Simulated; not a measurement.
# Tl3, r2SCAN: a self-consistent calculation at fixed positions

Program: an electronic-structure code (development build), plane waves with its own PAW datasets. The cell is a crystal's, with a point defect. It was generated, and needn't be a real material.

## Input

Lengths are in Å, energies in eV and positions fractional. Keys for the starting density, mixing and convergence are left out.

```yaml
crystal:
  lattice:
    - [4.861907, -0.068338, 0.038806]
    - [-0.068338, 4.748099, 0.049536]
    - [0.038806, 0.049536, 4.759694]
  atoms:
    - { symbol: Tl, position: [0.037677, 0.529146, 0.569296] }
    - { symbol: Tl, position: [0.526601, 0.010696, 0.545641] }
    - { symbol: Tl, position: [0.420265, 0.482068, 0.992725] }
kpoints:
  mp_grid: { grid: [4, 4, 4], shift: [0.5, 0.0, 0.5] }
magnetization:
  spin_polarized: false
scf:
  occupations: { method: cold, width: 0.0537 }
  lower_state_search: "off"
hamiltonian:
  pseudopotentials: { kind: paw }
  xc: r2scan
basis:
  ecutwfc: 500
```

## Result

- Free energy: -34374.8854 eV per cell, -11458.2951 eV per atom (its zero depends on the PAW datasets)
- Energy extrapolated to zero smearing: -34374.8854 eV per cell
- Valence electrons: 39
- k-points at the start of the run: 32
- Spin: not polarised

Electrons near each atom are the smooth valence density's integral over a sphere (radii in Å: Tl 1.40). The spheres may overlap, only waves up to 11 Å⁻¹ are summed, and the values aren't ionic charges.

| Atom | Electrons |
|---|---|
| Tl 1 | 11.28 |
| Tl 2 | 11.22 |
| Tl 3 | 11.28 |

Long-wave Fourier components of the smooth valence density, as its integral over the cell times exp(-iG·r), in electrons:

| h k l | d, Å | Re | Im |
|---|---|---|---|
| 1 0 0 | 4.860 | -8.84 | -5.42 |
| 0 0 1 | 4.758 | -8.52 | 7.35 |
| 0 1 0 | 4.746 | -9.69 | 0.03 |
| 1 -1 0 | 3.445 | -8.40 | 4.20 |
| 1 0 1 | 3.429 | -5.73 | -2.65 |
| 0 1 1 | 3.396 | -8.62 | -3.06 |
| 1 0 -1 | 3.372 | -6.80 | -3.99 |
| 1 1 0 | 3.348 | -8.18 | 9.37 |
| 0 1 -1 | 3.325 | -7.66 | -0.27 |
| 1 -1 -1 | 2.795 | 18.2 | 5.71 |
| 1 -1 1 | 2.786 | 17.2 | -2.71 |
| 1 1 1 | 2.773 | 14.6 | -4.03 |
| 1 1 -1 | 2.705 | 17.4 | 3.73 |
| 2 0 0 | 2.430 | 12.6 | 0.35 |

This state isn't known to be the ground state.
